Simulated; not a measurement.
# Ba3P3Na3, r2SCAN: a self-consistent calculation at fixed positions

Program: an electronic-structure code (development build), plane waves with its own PAW datasets. The cell is a known structure type with other elements put in, at an estimated volume, with no exact symmetry. It was generated, and needn't be a real material.

## Input

Lengths are in Å, energies in eV and positions fractional. Keys for the starting density, mixing and convergence are left out.

```yaml
crystal:
  lattice:
    - [4.12330083, 7.09864325, 0.00444888]
    - [-4.08766225, 7.07806679, 0.03239972]
    - [-0.01646016, 0.01252885, 4.79819366]
  atoms:
    - { symbol: Ba, position: [0.57247, 0.437636, 0.501539] }
    - { symbol: Ba, position: [0.421747, 0.007304, 0.510349] }
    - { symbol: Ba, position: [0.98945, 0.586432, 0.501405] }
    - { symbol: P, position: [0.34267, 0.337382, 0.98087] }
    - { symbol: P, position: [0.676762, 0.660274, 0.995518] }
    - { symbol: Na, position: [0.240466, 0.768634, 0.992445] }
    - { symbol: Na, position: [0.768727, 0.007865, 0.979369] }
    - { symbol: Na, position: [0.999552, 0.240262, 0.961159] }
    - { symbol: P, position: [0.996951, 0.009658, 0.496328] }
kpoints:
  mp_grid: { grid: [3, 3, 4], shift: [0.5, 0.5, 0.0] }
magnetization:
  spin_polarized: false
scf:
  occupations: { method: fermi_dirac }
  lower_state_search: "off"
hamiltonian:
  pseudopotentials: { kind: paw }
  xc: r2scan
basis:
  ecutwfc: 500
```

## Result

- Free energy: -24645.1974 eV per cell, -2738.3553 eV per atom (its zero depends on the PAW datasets)
- Energy extrapolated to zero smearing: -24645.1973 eV per cell
- Valence electrons: 72
- k-points at the start of the run: 19
- Spin: not polarised

Electrons near each atom are the smooth valence density's integral over a sphere (radii in Å: Ba 1.40, P 1.39, Na 1.40). The spheres may overlap, only waves up to 11 Å⁻¹ are summed, and the values aren't ionic charges.

| Atom | Electrons |
|---|---|
| Ba 1 | 7.34 |
| Ba 2 | 7.33 |
| Ba 3 | 7.34 |
| P 4 | 4.31 |
| P 5 | 4.34 |
| Na 6 | 8.26 |
| Na 7 | 8.26 |
| Na 8 | 8.27 |
| P 9 | 4.27 |

Long-wave Fourier components of the smooth valence density, as the integral over the cell of the density times exp(-iG·r), in electrons:

| h k l | d, Å | Re | Im |
|---|---|---|---|
| 1 0 0 | 7.121 | 3.60 | 0.61 |
| 0 1 0 | 7.090 | 3.31 | -0.08 |
| 1 1 0 | 7.088 | 4.17 | -0.80 |
| 0 0 1 | 4.798 | 8.07 | 4.21 |
| 1 -1 0 | 4.105 | -2.20 | 3.52 |
| 2 1 0 | 4.105 | -3.41 | -4.45 |
| 1 2 0 | 4.087 | -2.10 | 4.67 |
| 0 1 1 | 3.989 | 8.07 | 0.57 |
| 1 0 -1 | 3.985 | 6.61 | -1.39 |
| 1 1 1 | 3.983 | 7.84 | 0.15 |
| 1 0 1 | 3.973 | 6.15 | 1.21 |
| 1 1 -1 | 3.964 | 6.44 | 0.02 |
| 0 1 -1 | 3.958 | 4.67 | -1.50 |
| 2 0 0 | 3.560 | 2.84 | 2.01 |

This state isn't known to be the ground state.
